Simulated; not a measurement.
# AuDy2Si4Al6Y, PBE: a self-consistent calculation at fixed positions

Program: an electronic-structure code (development build), plane waves with its own PAW datasets. The cell is a crystal's, with a point defect. It was generated, and needn't be a real material.

## Input

Lengths are in Å, energies in eV and positions fractional. Keys for the starting density, mixing and convergence are left out.

```yaml
crystal:
  lattice:
    - [4.419675, 0.017994, 0.054414]
    - [-2.194255, 3.738306, 0.050125]
    - [-1.986957, 1.597331, 17.36855]
  atoms:
    - { symbol: Au, position: [0.996133, 0.00423, 0.998611] }
    - { symbol: Dy, position: [0.443016, 0.575621, 0.298871] }
    - { symbol: Dy, position: [0.580607, 0.419249, 0.700755] }
    - { symbol: Si, position: [0.143034, 0.890605, 0.404458] }
    - { symbol: Si, position: [0.880077, 0.138028, 0.597639] }
    - { symbol: Si, position: [0.738748, 0.280249, 0.204943] }
    - { symbol: Si, position: [0.276461, 0.731535, 0.798638] }
    - { symbol: Al, position: [0.659766, 0.31163, 0.040995] }
    - { symbol: Al, position: [0.32406, 0.669657, 0.946961] }
    - { symbol: Al, position: [0.057557, 0.931599, 0.156682] }
    - { symbol: Al, position: [0.927474, 0.027231, 0.840352] }
    - { symbol: Al, position: [0.824593, 0.182443, 0.444136] }
    - { symbol: Al, position: [0.177649, 0.807972, 0.555999] }
    - { symbol: "Y", position: [0.265203, 0.565931, 0.125376] }
kpoints:
  mp_grid: { grid: [5, 5, 1], shift: [0.0, 0.0, 0.5] }
magnetization:
  spin_polarized: false
scf:
  occupations: { method: fermi_dirac }
  lower_state_search: "off"
hamiltonian:
  pseudopotentials: { kind: paw }
  xc: pbe
basis:
  ecutwfc: 420
```

## Result

- Free energy: -43971.8589 eV per cell, -3140.8471 eV per atom (its zero depends on the PAW datasets)
- Energy extrapolated to zero smearing: -43971.0225 eV per cell
- Valence electrons: 104
- k-points at the start of the run: 13
- Spin: not polarised

Electrons near each atom are the smooth valence density's integral over a sphere (radii in Å: Au 1.40, Dy 1.40, Si 1.40, Al 1.40, Y 1.40). The spheres may overlap, only waves up to 11 Å⁻¹ are summed, and the values aren't ionic charges.

| Atom | Electrons |
|---|---|
| Au 1 | 18.11 |
| Dy 2 | 17.92 |
| Dy 3 | 17.85 |
| Si 4 | 3.32 |
| Si 5 | 3.31 |
| Si 6 | 3.55 |
| Si 7 | 3.35 |
| Al 8 | 2.28 |
| Al 9 | 2.11 |
| Al 10 | 2.59 |
| Al 11 | 1.96 |
| Al 12 | 1.97 |
| Al 13 | 1.98 |
| Y 14 | 9.61 |

Long-wave Fourier components of the smooth valence density, as its integral over the cell times exp(-iG·r), in electrons:

| h k l | d, Å | Re | Im |
|---|---|---|---|
| 0 0 1 | 17.355 | 13.4 | -7.19 |
| 0 0 2 | 8.678 | -10.1 | -9.33 |
| 0 0 3 | 5.785 | 31.4 | -5.33 |
| 0 0 4 | 4.339 | 15.7 | 0.76 |
| 1 0 0 | 3.820 | -9.27 | -4.67 |
| 1 -1 -1 | 3.783 | -15.4 | 5.97 |
| 1 0 -1 | 3.755 | 32.4 | -6.19 |
| 1 -1 0 | 3.754 | 24.5 | 5.43 |
| 0 1 1 | 3.728 | 26.6 | 6.63 |
| 0 1 0 | 3.724 | -14.1 | 1.83 |
| 1 0 1 | 3.706 | 4.45 | -3.50 |
| 1 -1 -2 | 3.642 | 7.02 | -1.69 |
| 0 1 2 | 3.571 | 25.7 | 6.00 |
| 1 -1 1 | 3.564 | 28.7 | 4.98 |

This state isn't known to be the ground state.
